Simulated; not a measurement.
# P2K6, a composed functional: a self-consistent calculation at fixed positions

Program: an electronic-structure code (development build), plane waves with its own PAW datasets. The cell is strained, with displaced atoms. It was generated, and needn't be a real material.

## Input

Lengths are in Å, energies in eV and positions fractional. Keys for the starting density, mixing and convergence are left out.

```yaml
crystal:
  lattice:
    - [2.938302, 5.032916, 0.034546]
    - [-2.8807, 4.99966, -0.019362]
    - [0.095198, 0.015481, 10.051049]
  atoms:
    - { symbol: P, position: [0.351879, 0.330081, 0.247784] }
    - { symbol: P, position: [0.656346, 0.663548, 0.741538] }
    - { symbol: K, position: [0.33228, 0.333059, 0.583276] }
    - { symbol: K, position: [0.649248, 0.680889, 0.083951] }
    - { symbol: K, position: [0.325884, 0.338462, 0.917524] }
    - { symbol: K, position: [0.673737, 0.671414, 0.420656] }
    - { symbol: K, position: [0.025044, 0.987879, 0.250253] }
    - { symbol: K, position: [0.995184, 0.007392, 0.747879] }
kpoints:
  mp_grid: { grid: [2, 2, 1], shift: [0, 0, 0] }
magnetization:
  spin_polarized: false
scf:
  occupations: { method: fermi_dirac, width: 0.0219 }
hamiltonian:
  pseudopotentials: { kind: paw }
  xc: { exchange: pbesol, correlation: pbesol, exx: { coeff: 0.309 } }
basis:
  ecutwfc: 420
```

## Result

The hybrid ran on the mesh above. Its free energy and density were then corrected to a 4×4×2 mesh, by adding the change that a PBEsol run showed between the two meshes.

- Free energy: -10645.5124 eV per cell, -1330.6890 eV per atom (its zero depends on the PAW datasets)
- Valence electrons: 64
- k-points at the start of the run: 4
- Spin: not polarised

Electrons near each atom are the smooth valence density's integral over a sphere (radii in Å: P 1.39, K 1.40). The spheres may overlap, only waves up to 11 Å⁻¹ are summed, and the values aren't ionic charges.

| Atom | Electrons |
|---|---|
| P 1 | 4.18 |
| P 2 | 4.18 |
| K 3 | 7.83 |
| K 4 | 7.83 |
| K 5 | 7.83 |
| K 6 | 7.84 |
| K 7 | 7.85 |
| K 8 | 7.85 |

Long-wave Fourier components of the smooth valence density, as its integral over the cell times exp(-iG·r), in electrons:

| h k l | d, Å | Re | Im |
|---|---|---|---|
| 0 0 1 | 10.050 | -0.42 | 0.10 |
| 1 0 0 | 5.058 | -4.78 | -1.19 |
| 0 0 2 | 5.025 | -7.70 | -0.95 |
| 1 1 0 | 5.016 | -3.86 | -0.53 |
| 0 1 0 | 5.008 | -3.49 | 0.61 |
| 1 0 1 | 4.551 | 3.72 | -0.34 |
| 0 1 -1 | 4.509 | -5.99 | 0.54 |
| 1 1 1 | 4.493 | -4.78 | 0.03 |
| 1 0 -1 | 4.486 | -4.81 | -1.37 |
| 1 1 -1 | 4.483 | 5.64 | -0.01 |
| 0 1 1 | 4.456 | 6.29 | -0.62 |
| 1 0 2 | 3.597 | -14.7 | 1.61 |
| 0 1 -2 | 3.574 | -15.1 | 0.51 |
| 1 1 2 | 3.555 | -16.1 | 0.15 |

This state isn't known to be the ground state.
